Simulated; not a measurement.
# P2Se8Ge2K2, r2SCAN: a self-consistent calculation at fixed positions

Program: an electronic-structure code (development build), plane waves with its own PAW datasets. The cell is a known structure type with other elements put in, then strained and with its atoms displaced. It was generated, and needn't be a real material.

## Input

Lengths are in Å, energies in eV and positions fractional. Keys for the starting density, mixing and convergence are left out.

```yaml
crystal:
  lattice:
    - [6.580133, 0.066475, 0.117345]
    - [0.068627, 6.850273, 0.020435]
    - [-2.574519, -0.002631, 8.263076]
  atoms:
    - { symbol: P, position: [0.252107, 0.307598, 0.439043] }
    - { symbol: P, position: [0.718992, 0.802843, 0.562183] }
    - { symbol: Se, position: [0.504541, 0.039371, 0.716855] }
    - { symbol: Se, position: [0.502225, 0.5307, 0.272342] }
    - { symbol: Se, position: [0.543296, 0.51743, 0.729363] }
    - { symbol: Se, position: [0.466453, 0.996403, 0.276533] }
    - { symbol: Ge, position: [0.261512, 0.761515, 0.66684] }
    - { symbol: Ge, position: [0.739857, 0.276674, 0.320772] }
    - { symbol: Se, position: [0.924524, 0.252237, 0.144005] }
    - { symbol: Se, position: [0.093064, 0.752318, 0.838141] }
    - { symbol: Se, position: [0.069097, 0.70184, 0.41026] }
    - { symbol: Se, position: [0.895743, 0.191399, 0.573645] }
    - { symbol: K, position: [0.760953, 0.80045, 0.086402] }
    - { symbol: K, position: [0.241254, 0.292868, 0.928669] }
kpoints:
  mp_grid: { grid: [3, 3, 2], shift: [0.0, 0.5, 0.0] }
magnetization:
  spin_polarized: false
scf:
  occupations: { method: fermi_dirac }
  lower_state_search: "off"
hamiltonian:
  pseudopotentials: { kind: paw }
  xc: r2scan
basis:
  ecutwfc: 500
```

## Result

- Free energy: -57036.4979 eV per cell, -4074.0356 eV per atom (its zero depends on the PAW datasets)
- Energy extrapolated to zero smearing: -57036.4935 eV per cell
- Valence electrons: 184
- k-points at the start of the run: 10
- Spin: not polarised

Electrons near each atom are the smooth valence density's integral over a sphere (radii in Å: P 1.39, Se 1.40, Ge 1.40, K 1.40). The spheres may overlap, only waves up to 11 Å⁻¹ are summed, and the values aren't ionic charges.

| Atom | Electrons |
|---|---|
| P 1 | 3.73 |
| P 2 | 3.76 |
| Se 3 | 14.94 |
| Se 4 | 15.02 |
| Se 5 | 14.93 |
| Se 6 | 14.89 |
| Ge 7 | 13.46 |
| Ge 8 | 13.39 |
| Se 9 | 15.10 |
| Se 10 | 15.26 |
| Se 11 | 15.03 |
| Se 12 | 15.05 |
| K 13 | 7.84 |
| K 14 | 7.83 |

Long-wave Fourier components of the smooth valence density, as its integral over the cell times exp(-iG·r), in electrons:

| h k l | d, Å | Re | Im |
|---|---|---|---|
| 0 0 1 | 8.308 | -24.6 | -1.60 |
| 0 1 0 | 6.849 | -0.14 | 1.62 |
| 1 0 0 | 6.316 | -9.08 | 2.74 |
| 1 0 -1 | 5.886 | -19.4 | -0.57 |
| 0 1 1 | 5.299 | -24.0 | 3.38 |
| 0 1 -1 | 5.271 | 20.6 | -7.52 |
| 1 1 0 | 4.692 | 30.7 | 0.82 |
| 1 -1 0 | 4.596 | -30.5 | 1.92 |
| 1 1 -1 | 4.499 | -7.24 | -7.66 |
| 1 0 1 | 4.461 | 26.1 | -3.81 |
| 1 -1 -1 | 4.430 | 11.1 | -0.17 |
| 0 0 2 | 4.154 | -46.1 | -2.06 |
| 1 0 -2 | 4.028 | 31.1 | -1.49 |
| 1 1 1 | 3.769 | -28.9 | 2.70 |

This state isn't known to be the ground state.
